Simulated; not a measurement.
# Pr3O9Co3, PBE: a self-consistent calculation at fixed positions

Program: an electronic-structure code (development build), plane waves with its own PAW datasets. The cell is a slab in vacuum. It was generated, and needn't be a real material.

## Input

Lengths are in Å, energies in eV and positions fractional. Keys for the starting density, mixing and convergence are left out.

```yaml
crystal:
  lattice:
    - [3.863058, 0.0, 0.0]
    - [0.253713, -3.650482, 0.0]
    - [0.0, 0.0, 18.38151]
  atoms:
    - { symbol: Pr, position: [0.043414, 0.997236, 0.150058] }
    - { symbol: Pr, position: [0.040273, 0.991284, 0.349001] }
    - { symbol: Pr, position: [0.058237, 0.989185, 0.557618] }
    - { symbol: O, position: [0.004521, 0.509799, 0.051112] }
    - { symbol: O, position: [0.064914, 0.495434, 0.249675] }
    - { symbol: O, position: [0.056346, 0.497767, 0.4578] }
    - { symbol: O, position: [0.514855, 0.484547, 0.151489] }
    - { symbol: O, position: [0.536581, 0.481112, 0.353962] }
    - { symbol: O, position: [0.598755, 0.479793, 0.555299] }
    - { symbol: O, position: [0.482801, 0.995522, 0.049356] }
    - { symbol: O, position: [0.53433, 0.970292, 0.248497] }
    - { symbol: O, position: [0.554684, 0.987845, 0.460284] }
    - { symbol: Co, position: [0.507606, 0.499733, 0.050136] }
    - { symbol: Co, position: [0.557588, 0.488481, 0.256022] }
    - { symbol: Co, position: [0.586805, 0.441483, 0.456357] }
kpoints:
  mp_grid: { grid: [5, 5, 1], shift: [0.0, 0.0, 0.0] }
magnetization:
  spin_polarized: false
scf:
  occupations: { method: fermi_dirac }
  lower_state_search: "off"
hamiltonian:
  pseudopotentials: { kind: paw }
  xc: pbe
basis:
  ecutwfc: 420
```

## Result

- Free energy: -41293.2143 eV per cell, -2752.8810 eV per atom (its zero depends on the PAW datasets)
- Energy extrapolated to zero smearing: -41292.4736 eV per cell
- Valence electrons: 144
- k-points at the start of the run: 13
- Spin: not polarised

Electrons near each atom are the smooth valence density's integral over a sphere (radii in Å: Pr 1.40, O 0.95, Co 1.39). The spheres may overlap, only waves up to 11 Å⁻¹ are summed, and the values aren't ionic charges.

| Atom | Electrons |
|---|---|
| Pr 1 | 10.33 |
| Pr 2 | 10.34 |
| Pr 3 | 10.37 |
| O 4 | 5.60 |
| O 5 | 5.71 |
| O 6 | 5.69 |
| O 7 | 5.70 |
| O 8 | 5.75 |
| O 9 | 5.65 |
| O 10 | 5.65 |
| O 11 | 5.76 |
| O 12 | 5.79 |
| Co 13 | 17.75 |
| Co 14 | 18.43 |
| Co 15 | 18.62 |

Long-wave Fourier components of the smooth valence density, as its integral over the cell times exp(-iG·r), in electrons:

| h k l | d, Å | Re | Im |
|---|---|---|---|
| 0 0 1 | 18.381 | -18.4 | -68.9 |
| 0 0 2 | 9.191 | 21.4 | -12.4 |
| 0 0 3 | 6.127 | -9.28 | -10.1 |
| 0 0 4 | 4.595 | 24.5 | -17.5 |
| 1 0 0 | 3.854 | -31.5 | 9.15 |
| 1 0 1 | 3.772 | 0.41 | 9.98 |
| 1 0 -1 | 3.772 | -7.43 | -25.8 |
| 0 0 5 | 3.676 | -4.68 | -33.5 |
| 0 1 0 | 3.651 | -33.4 | -5.10 |
| 0 1 1 | 3.581 | -3.41 | 23.5 |
| 0 1 -1 | 3.581 | 0.00 | -13.6 |
| 1 0 2 | 3.554 | -11.8 | 2.51 |
| 1 0 -2 | 3.554 | -2.90 | 3.66 |
| 0 1 2 | 3.393 | -5.34 | -4.30 |

This state isn't known to be the ground state.
